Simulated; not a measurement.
# Sb4Ag2Ce2, PBE: a self-consistent calculation at fixed positions

Program: an electronic-structure code (development build), plane waves with its own PAW datasets. The cell is a slab in vacuum. It was generated, and needn't be a real material.

## Input

Lengths are in Å, energies in eV and positions fractional. Keys for the starting density, mixing and convergence are left out.

```yaml
crystal:
  lattice:
    - [4.207705, 0.0, 0.0]
    - [-0.046007, 4.342548, 0.0]
    - [0.0, 0.0, 20.167658]
  atoms:
    - { symbol: Sb, position: [0.74027, 0.264869, 0.062585] }
    - { symbol: Sb, position: [0.236246, 0.768698, 0.059399] }
    - { symbol: Ag, position: [0.701876, 0.349168, 0.322887] }
    - { symbol: Ag, position: [0.197375, 0.836178, 0.321604] }
    - { symbol: Sb, position: [0.185475, 0.413916, 0.409635] }
    - { symbol: Sb, position: [0.724822, 0.842323, 0.233284] }
    - { symbol: Ce, position: [0.20204, 0.316626, 0.184752] }
    - { symbol: Ce, position: [0.640609, 0.877816, 0.456903] }
kpoints:
  mp_grid: { grid: [4, 4, 1], shift: [0.0, 0.5, 0.0] }
magnetization:
  spin_polarized: false
scf:
  occupations: { method: fermi_dirac }
  lower_state_search: "off"
hamiltonian:
  pseudopotentials: { kind: paw }
  xc: pbe
basis:
  ecutwfc: 420
```

## Result

- Free energy: -54272.2659 eV per cell, -6784.0332 eV per atom (its zero depends on the PAW datasets)
- Energy extrapolated to zero smearing: -54271.9592 eV per cell
- Valence electrons: 122
- k-points at the start of the run: 8
- Spin: not polarised

Electrons near each atom are the smooth valence density's integral over a sphere (radii in Å: Sb 1.40, Ag 1.40, Ce 1.40). The spheres may overlap, only waves up to 11 Å⁻¹ are summed, and the values aren't ionic charges.

| Atom | Electrons |
|---|---|
| Sb 1 | 13.10 |
| Sb 2 | 13.07 |
| Ag 3 | 18.20 |
| Ag 4 | 18.26 |
| Sb 5 | 13.38 |
| Sb 6 | 13.30 |
| Ce 7 | 9.38 |
| Ce 8 | 9.37 |

Long-wave Fourier components of the smooth valence density, as the integral over the cell of the density times exp(-iG·r), in electrons:

| h k l | d, Å | Re | Im |
|---|---|---|---|
| 0 0 1 | 20.168 | -6.51 | -81.4 |
| 0 0 2 | 10.084 | -8.05 | 16.8 |
| 0 0 3 | 6.723 | 26.7 | -21.4 |
| 0 0 4 | 5.042 | -0.54 | -25.5 |
| 0 1 0 | 4.343 | -2.12 | 2.63 |
| 0 1 1 | 4.245 | 5.59 | -0.48 |
| 0 1 -1 | 4.245 | 1.50 | -2.74 |
| 1 0 0 | 4.207 | 1.03 | -0.49 |
| 1 0 1 | 4.119 | 2.34 | 0.07 |
| 1 0 -1 | 4.119 | 0.18 | 3.60 |
| 0 0 5 | 4.034 | -9.66 | -17.5 |
| 0 1 2 | 3.988 | -3.88 | -9.61 |
| 0 1 -2 | 3.988 | -2.42 | 2.74 |
| 1 0 2 | 3.883 | 2.55 | -5.59 |

This state isn't known to be the ground state. Spin polarisation was switched off, and a magnetic state may lie much lower.
